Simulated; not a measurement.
# Li6Ge3Au3O8P2Ti2, r2SCAN: a self-consistent calculation at fixed positions

Program: an electronic-structure code (development build), plane waves with its own PAW datasets. The cell is a stack of two films. It was generated, and needn't be a real material.

## Input

Lengths are in Å, energies in eV and positions fractional. Keys for the starting density, mixing and convergence are left out.

```yaml
crystal:
  lattice:
    - [4.42285, -0.012652, 0.077602]
    - [-0.017358, 6.470606, 0.096385]
    - [0.20068, 0.181675, 12.435912]
  atoms:
    - { symbol: Li, position: [0.663339, 0.950387, 0.079711] }
    - { symbol: Li, position: [0.144634, 0.452144, 0.261124] }
    - { symbol: Li, position: [0.647145, 0.95722, 0.438729] }
    - { symbol: Li, position: [0.166831, 0.201773, 0.086792] }
    - { symbol: Li, position: [0.652025, 0.699693, 0.262659] }
    - { symbol: Li, position: [0.169118, 0.192743, 0.432286] }
    - { symbol: Ge, position: [0.158866, 0.700974, 0.086191] }
    - { symbol: Ge, position: [0.651188, 0.183185, 0.261306] }
    - { symbol: Ge, position: [0.144764, 0.699853, 0.43299] }
    - { symbol: Au, position: [0.642353, 0.45066, 0.088425] }
    - { symbol: Au, position: [0.14683, 0.964472, 0.263013] }
    - { symbol: Au, position: [0.641516, 0.458984, 0.436765] }
    - { symbol: O, position: [0.659572, 0.881663, 0.807343] }
    - { symbol: O, position: [0.285053, 0.373985, 0.646833] }
    - { symbol: O, position: [0.571201, 0.379731, 0.836185] }
    - { symbol: O, position: [0.378517, 0.879869, 0.617027] }
    - { symbol: P, position: [0.680079, 0.874216, 0.665992] }
    - { symbol: P, position: [0.266179, 0.383665, 0.78283] }
    - { symbol: Ti, position: [0.776802, 0.132206, 0.921922] }
    - { symbol: Ti, position: [0.776972, 0.625627, 0.92294] }
    - { symbol: O, position: [0.838422, 0.06766, 0.623865] }
    - { symbol: O, position: [0.121156, 0.584425, 0.833062] }
    - { symbol: O, position: [0.119459, 0.175999, 0.831236] }
    - { symbol: O, position: [0.824493, 0.677492, 0.630918] }
kpoints:
  mp_grid: { grid: [4, 3, 2], shift: [0.0, 0.5, 0.0] }
magnetization:
  spin_polarized: false
scf:
  occupations: { method: fermi_dirac }
  lower_state_search: "off"
hamiltonian:
  pseudopotentials: { kind: paw }
  xc: r2scan
basis:
  ecutwfc: 500
```

## Result

- Free energy: -64709.0368 eV per cell, -2696.2099 eV per atom (its zero depends on the PAW datasets)
- Energy extrapolated to zero smearing: -64708.8736 eV per cell
- Valence electrons: 199
- k-points at the start of the run: 14
- Spin: not polarised

Electrons near each atom are the smooth valence density's integral over a sphere (radii in Å: Li 1.40, Ge 1.40, Au 1.40, O 0.95, P 1.39, Ti 1.40). The spheres may overlap, only waves up to 11 Å⁻¹ are summed, and the values aren't ionic charges.

| Atom | Electrons |
|---|---|
| Li 1 | 2.93 |
| Li 2 | 2.71 |
| Li 3 | 2.63 |
| Li 4 | 2.82 |
| Li 5 | 2.82 |
| Li 6 | 2.62 |
| Ge 7 | 12.86 |
| Ge 8 | 12.94 |
| Ge 9 | 12.66 |
| Au 10 | 18.05 |
| Au 11 | 17.97 |
| Au 12 | 17.76 |
| O 13 | 5.69 |
| O 14 | 5.59 |
| O 15 | 5.96 |
| O 16 | 5.85 |
| P 17 | 9.56 |
| P 18 | 8.60 |
| Ti 19 | 10.96 |
| Ti 20 | 11.12 |
| O 21 | 5.83 |
| O 22 | 5.89 |
| O 23 | 5.88 |
| O 24 | 5.83 |

Long-wave Fourier components of the smooth valence density, as its integral over the cell times exp(-iG·r), in electrons:

| h k l | d, Å | Re | Im |
|---|---|---|---|
| 0 0 1 | 12.426 | 8.32 | -14.6 |
| 0 1 0 | 6.468 | -15.2 | 5.39 |
| 0 0 2 | 6.213 | -2.40 | 10.4 |
| 0 1 1 | 5.809 | -7.16 | -9.75 |
| 0 1 -1 | 5.669 | -6.02 | -2.75 |
| 0 1 2 | 4.549 | -22.9 | 10.7 |
| 1 0 0 | 4.421 | -1.46 | 19.6 |
| 0 1 -2 | 4.416 | -39.6 | 16.7 |
| 1 0 1 | 4.210 | -5.17 | 12.5 |
| 0 0 3 | 4.142 | -6.04 | -2.77 |
| 1 0 -1 | 4.121 | 11.2 | 11.3 |
| 1 0 2 | 3.661 | -10.8 | 19.6 |
| 1 -1 0 | 3.661 | -3.32 | -29.0 |
| 1 1 0 | 3.639 | 32.4 | 8.00 |

This state isn't known to be the ground state.
